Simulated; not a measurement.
# Cu2YbSi2, r2SCAN: a self-consistent calculation at fixed positions

Program: an electronic-structure code (development build), plane waves with its own PAW datasets. The cell is a known structure type with other elements put in, at an estimated volume. It was generated, and needn't be a real material.

## Input

Lengths are in Å, energies in eV and positions fractional. Keys for the starting density, mixing and convergence are left out.

```yaml
crystal:
  lattice:
    - [0.0, 4.16834716, 0.0]
    - [4.16834716, 0.0, 0.0]
    - [2.08417408, 2.08417408, -4.77166502]
  atoms:
    - { symbol: Cu, position: [0.75, 0.25, 0.5] }
    - { symbol: Cu, position: [0.25, 0.75, 0.5] }
    - { symbol: Yb, position: [0.0, 0.0, 0.0] }
    - { symbol: Si, position: [0.375, 0.375, 0.25] }
    - { symbol: Si, position: [0.625, 0.625, 0.75] }
kpoints:
  mp_grid: { grid: [5, 5, 4], shift: [0.0, 0.0, 0.5] }
magnetization:
  spin_polarized: false
scf:
  occupations: { method: fermi_dirac, width: 0.0221 }
  lower_state_search: standard
hamiltonian:
  pseudopotentials: { kind: paw }
  xc: r2scan
basis:
  ecutwfc: 500
```

## Result

- Free energy: -28348.9146 eV per cell, -5669.7829 eV per atom (its zero depends on the PAW datasets)
- Energy extrapolated to zero smearing: -28348.9127 eV per cell
- Valence electrons: 70
- k-points at the start of the run: 30
- Spin: not polarised

Electrons near each atom are the smooth valence density's integral over a sphere (radii in Å: Cu 1.40, Yb 1.40, Si 1.40). The spheres may overlap, only waves up to 11 Å⁻¹ are summed, and the values aren't ionic charges.

| Atom | Electrons |
|---|---|
| Cu 1 | 18.86 |
| Cu 2 | 18.86 |
| Yb 3 | 22.04 |
| Si 4 | 3.58 |
| Si 5 | 3.58 |

Long-wave Fourier components of the smooth valence density, as its integral over the cell times exp(-iG·r), in electrons:

| h k l | d, Å | Re | Im |
|---|---|---|---|
| 0 0 1 | 4.772 | -13.7 | 0.00 |
| 0 1 0 | 3.820 | 15.9 | 0.00 |
| 1 0 0 | 3.820 | 15.9 | 0.00 |
| 0 1 1 | 3.820 | 15.9 | 0.00 |
| 1 0 1 | 3.820 | 15.9 | 0.00 |
| 1 1 1 | 2.947 | -10.7 | 0.00 |
| 1 -1 0 | 2.947 | -10.7 | 0.00 |
| 1 0 -1 | 2.529 | 15.4 | 0.00 |
| 0 1 2 | 2.529 | 15.4 | 0.00 |
| 0 1 -1 | 2.529 | 15.4 | 0.00 |
| 1 0 2 | 2.529 | 15.4 | 0.00 |
| 1 1 0 | 2.508 | 41.1 | 0.00 |
| 1 1 2 | 2.508 | 41.1 | 0.00 |
| 1 -1 1 | 2.508 | 41.1 | 0.00 |

This state isn't known to be the ground state.
